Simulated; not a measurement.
# Ti2Na2S4Mg2Bi2, a composed functional: a self-consistent calculation at fixed positions

Program: an electronic-structure code (development build), plane waves with its own PAW datasets. The cell is a stack of two films. It was generated, and needn't be a real material.

## Input

Lengths are in Å, energies in eV and positions fractional. Keys for the starting density, mixing and convergence are left out.

```yaml
crystal:
  lattice:
    - [3.575665, -0.000389, 0.00026]
    - [0.865669, 3.334176, 0.008225]
    - [0.001485, 0.049885, 20.432485]
  atoms:
    - { symbol: Ti, position: [0.572074, 0.892909, 0.193286] }
    - { symbol: Ti, position: [0.242463, 0.548844, 0.484537] }
    - { symbol: Na, position: [0.240477, 0.560684, 0.045061] }
    - { symbol: Na, position: [0.916805, 0.212444, 0.336643] }
    - { symbol: S, position: [0.912715, 0.213161, 0.139968] }
    - { symbol: S, position: [0.559255, 0.880692, 0.429896] }
    - { symbol: S, position: [0.241917, 0.560244, 0.243495] }
    - { symbol: S, position: [0.911086, 0.214848, 0.536971] }
    - { symbol: Mg, position: [0.488517, 0.426034, 0.63476] }
    - { symbol: Mg, position: [0.479167, 0.439524, 0.839434] }
    - { symbol: Bi, position: [0.989789, 0.92929, 0.737489] }
    - { symbol: Bi, position: [0.974707, 0.933963, 0.943791] }
kpoints:
  mp_grid: { grid: [5, 5, 1], shift: [0.5, 0.5, 0.0] }
magnetization:
  spin_polarized: false
scf:
  occupations: { method: fermi_dirac }
  lower_state_search: "off"
hamiltonian:
  pseudopotentials: { kind: paw }
  xc: { exchange: r2scan, correlation: pbe }
basis:
  ecutwfc: 500
```

## Result

- Free energy: -40288.3385 eV per cell, -3357.3615 eV per atom (its zero depends on the PAW datasets)
- Energy extrapolated to zero smearing: -40288.2056 eV per cell
- Valence electrons: 116
- k-points at the start of the run: 13
- Spin: not polarised

Electrons near each atom are the smooth valence density's integral over a sphere (radii in Å: Ti 1.40, Na 1.40, S 1.32, Mg 1.40, Bi 1.40). The spheres may overlap, only waves up to 11 Å⁻¹ are summed, and the values aren't ionic charges.

| Atom | Electrons |
|---|---|
| Ti 1 | 11.41 |
| Ti 2 | 11.40 |
| Na 3 | 8.47 |
| Na 4 | 8.30 |
| S 5 | 5.64 |
| S 6 | 5.65 |
| S 7 | 5.69 |
| S 8 | 5.66 |
| Mg 9 | 8.82 |
| Mg 10 | 8.80 |
| Bi 11 | 12.92 |
| Bi 12 | 12.94 |

Long-wave Fourier components of the smooth valence density, as its integral over the cell times exp(-iG·r), in electrons:

| h k l | d, Å | Re | Im |
|---|---|---|---|
| 0 0 1 | 20.432 | 0.63 | 1.63 |
| 0 0 2 | 10.216 | -0.68 | -0.28 |
| 0 0 3 | 6.811 | -8.30 | 1.15 |
| 0 0 4 | 5.108 | 10.9 | 13.8 |
| 0 0 5 | 4.087 | -0.51 | 2.67 |
| 1 0 0 | 3.461 | 5.63 | -6.16 |
| 1 0 -1 | 3.413 | 3.10 | -1.28 |
| 1 0 1 | 3.412 | 6.77 | 1.40 |
| 0 0 6 | 3.405 | 10.5 | -1.05 |
| 0 1 0 | 3.334 | -2.68 | 1.67 |
| 0 1 1 | 3.293 | 7.84 | 5.03 |
| 0 1 -1 | 3.288 | 7.84 | 11.2 |
| 1 0 -2 | 3.279 | 7.38 | -20.2 |
| 1 0 2 | 3.277 | 2.96 | -3.12 |

This state isn't known to be the ground state.
